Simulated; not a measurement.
# Ga4BiEr, PBE: a self-consistent calculation at fixed positions

Program: an electronic-structure code (development build), plane waves with its own PAW datasets. The cell is a crystal's, with a point defect. It was generated, and needn't be a real material.

## Input

Lengths are in Å, energies in eV and positions fractional. Keys for the starting density, mixing and convergence are left out.

```yaml
crystal:
  lattice:
    - [4.410299, -0.060456, 0.057012]
    - [-2.203595, 3.774575, 4.07074]
    - [2.311418, -3.746109, 4.101681]
  atoms:
    - { symbol: Ga, position: [0.352631, 0.070952, 0.412494] }
    - { symbol: Ga, position: [0.3219, 0.571474, 0.930471] }
    - { symbol: Ga, position: [0.694173, 0.40734, 0.133765] }
    - { symbol: Ga, position: [0.607187, 0.861843, 0.590298] }
    - { symbol: Bi, position: [0.942503, 0.973059, 0.08204] }
    - { symbol: Er, position: [0.989319, 0.467435, 0.451723] }
kpoints:
  mp_grid: { grid: [5, 3, 4], shift: [0.5, 0.0, 0.5] }
magnetization:
  spin_polarized: false
scf:
  occupations: { method: fermi_dirac }
  lower_state_search: "off"
hamiltonian:
  pseudopotentials: { kind: paw }
  xc: pbe
basis:
  ecutwfc: 420
```

## Result

- Free energy: -39614.8177 eV per cell, -6602.4696 eV per atom (its zero depends on the PAW datasets)
- Energy extrapolated to zero smearing: -39614.5244 eV per cell
- Valence electrons: 89
- k-points at the start of the run: 30
- Spin: not polarised

Electrons near each atom are the smooth valence density's integral over a sphere (radii in Å: Ga 1.40, Bi 1.40, Er 1.40). The spheres may overlap, only waves up to 11 Å⁻¹ are summed, and the values aren't ionic charges.

| Atom | Electrons |
|---|---|
| Ga 1 | 12.21 |
| Ga 2 | 12.13 |
| Ga 3 | 12.29 |
| Ga 4 | 12.12 |
| Bi 5 | 12.80 |
| Er 6 | 20.07 |

Long-wave Fourier components of the smooth valence density, as its integral over the cell times exp(-iG·r), in electrons:

| h k l | d, Å | Re | Im |
|---|---|---|---|
| 0 1 0 | 5.529 | -8.82 | 0.65 |
| 0 0 1 | 5.488 | -8.99 | -15.1 |
| 0 1 1 | 4.085 | -16.4 | 3.56 |
| 1 0 1 | 3.923 | 3.28 | -8.35 |
| 1 -1 1 | 3.842 | 3.70 | 4.88 |
| 1 -1 0 | 3.837 | -11.5 | 4.62 |
| 1 0 0 | 3.749 | 3.56 | 3.15 |
| 0 1 -1 | 3.729 | 9.05 | 0.67 |
| 1 0 2 | 2.826 | 34.6 | -1.15 |
| 1 1 1 | 2.799 | 36.2 | 11.1 |
| 1 -2 0 | 2.772 | 38.8 | -8.99 |
| 0 2 0 | 2.764 | 32.2 | 10.8 |
| 0 0 2 | 2.744 | 27.0 | -0.34 |
| 1 -1 2 | 2.732 | -7.64 | -4.52 |

This state isn't known to be the ground state.
